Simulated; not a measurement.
# Mn2CeSn, a composed functional: a self-consistent calculation at fixed positions

Program: an electronic-structure code (development build), plane waves with its own PAW datasets. The cell is a known structure type with other elements put in, then strained and with its atoms displaced. It was generated, and needn't be a real material.

## Input

Lengths are in Å, energies in eV and positions fractional. Keys for the starting density, mixing and convergence are left out.

```yaml
crystal:
  lattice:
    - [0.041756, 3.413644, 3.287711]
    - [3.31301, 0.068587, 3.260879]
    - [3.37102, 3.444822, 0.010578]
  atoms:
    - { symbol: Mn, position: [0.229745, 0.250131, 0.262792] }
    - { symbol: Mn, position: [0.752715, 0.752622, 0.740087] }
    - { symbol: Ce, position: [0.003965, 0.02752, 0.964564] }
    - { symbol: Sn, position: [0.534147, 0.496175, 0.495483] }
kpoints:
  mp_grid: { grid: [5, 5, 5], shift: [0.0, 0.0, 0.0] }
magnetization:
  spin_polarized: false
scf:
  occupations: { method: fermi_dirac }
  lower_state_search: "off"
hamiltonian:
  pseudopotentials: { kind: paw }
  xc: { exchange: pbe, correlation: none }
basis:
  ecutwfc: 420
```

## Result

- Free energy: -20172.4120 eV per cell, -5043.1030 eV per atom (its zero depends on the PAW datasets)
- Energy extrapolated to zero smearing: -20172.2733 eV per cell
- Valence electrons: 56
- k-points at the start of the run: 63
- Spin: not polarised

Electrons near each atom are the smooth valence density's integral over a sphere (radii in Å: Mn 1.40, Ce 1.40, Sn 1.40). The spheres may overlap, only waves up to 11 Å⁻¹ are summed, and the values aren't ionic charges.

| Atom | Electrons |
|---|---|
| Mn 1 | 14.48 |
| Mn 2 | 14.46 |
| Ce 3 | 9.62 |
| Sn 4 | 12.44 |

Long-wave Fourier components of the smooth valence density, as its integral over the cell times exp(-iG·r), in electrons:

| h k l | d, Å | Re | Im |
|---|---|---|---|
| 1 1 1 | 3.887 | -3.36 | 1.75 |
| 0 0 1 | 3.871 | -5.16 | 1.20 |
| 1 0 0 | 3.825 | -1.35 | 2.01 |
| 0 1 0 | 3.784 | -3.23 | -1.35 |
| 1 0 1 | 3.394 | -8.09 | -1.60 |
| 0 1 1 | 3.320 | -7.87 | 1.14 |
| 1 1 0 | 3.269 | -8.11 | -3.75 |
| 1 1 2 | 2.409 | 27.0 | 0.32 |
| 2 1 1 | 2.368 | 26.0 | -0.72 |
| 0 1 -1 | 2.341 | 26.0 | -1.01 |
| 1 -1 0 | 2.339 | 26.0 | 0.00 |
| 1 0 -1 | 2.335 | 25.7 | -1.02 |
| 1 2 1 | 2.323 | 26.0 | -0.73 |
| 2 1 2 | 2.058 | -3.33 | 2.24 |

This state isn't known to be the ground state.
